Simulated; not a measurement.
# CrCl2, HSE06: a self-consistent calculation at fixed positions

Program: an electronic-structure code (development build), plane waves with its own PAW datasets. The cell is a known structure type with other elements put in, at an estimated volume. It was generated, and needn't be a real material.

## Input

Lengths are in Å, energies in eV and positions fractional. Keys for the starting density, mixing and convergence are left out.

```yaml
crystal:
  lattice:
    - [3.608465, 0.0, 0.0]
    - [-1.804233, 3.125025, 0.0]
    - [-1.804233, 1.041675, 5.454875]
  atoms:
    - { symbol: Cr, position: [0.0, 0.0, 0.0], spin: 3.0 }
    - { symbol: Cl, position: [0.25, 0.75, 0.75] }
    - { symbol: Cl, position: [0.75, 0.25, 0.25] }
kpoints:
  mp_grid: { grid: [6, 6, 4], shift: [0, 0, 0] }
magnetization:
  spin_polarized: true
scf:
  occupations: { method: fermi_dirac }
hamiltonian:
  pseudopotentials: { kind: paw }
  xc: hse06
basis:
  ecutwfc: 420
```

## Result

- Free energy: -5540.8503 eV per cell, -1846.9501 eV per atom (its zero depends on the PAW datasets)
- Energy extrapolated to zero smearing: -5540.8503 eV per cell
- Valence electrons: 28
- k-points at the start of the run: 47
- Spin: collinear
- Total spin moment of the cell: about 4.0 μB

Electrons near each atom are the smooth valence density's integral over a sphere (radii in Å: Cr 1.40, Cl 1.28). The spheres may overlap, only waves up to 11 Å⁻¹ are summed, and the values aren't ionic charges. The spin moments are the program's own, from other spheres that don't overlap.

| Atom | Electrons | Spin moment, μB |
|---|---|---|
| Cr 1 | 13.01 | 3.52 |
| Cl 2 | 6.31 | 0.03 |
| Cl 3 | 6.31 | 0.03 |

Long-wave Fourier components of the smooth valence density, as the integral over the cell of the density times exp(-iG·r), in electrons:

| h k l | d, Å | Re | Im |
|---|---|---|---|
| 0 0 1 | 5.455 | 12.0 | 0.00 |
| 1 0 0 | 3.070 | 9.47 | 0.00 |
| 1 -1 -1 | 3.070 | 9.43 | 0.00 |
| 0 1 0 | 3.070 | 9.47 | 0.00 |
| 1 -1 0 | 2.919 | 2.43 | 0.00 |
| 0 1 1 | 2.919 | 2.42 | 0.00 |
| 1 0 -1 | 2.919 | 2.42 | 0.00 |
| 0 0 2 | 2.727 | 2.79 | 0.00 |
| 1 0 1 | 2.483 | 13.3 | 0.00 |
| 1 -1 -2 | 2.483 | 13.2 | 0.00 |
| 0 1 -1 | 2.483 | 13.3 | 0.00 |
| 0 1 2 | 2.260 | 7.47 | 0.00 |
| 1 0 -2 | 2.260 | 7.47 | 0.00 |
| 1 -1 1 | 2.260 | 7.54 | 0.00 |

This state isn't known to be the ground state.
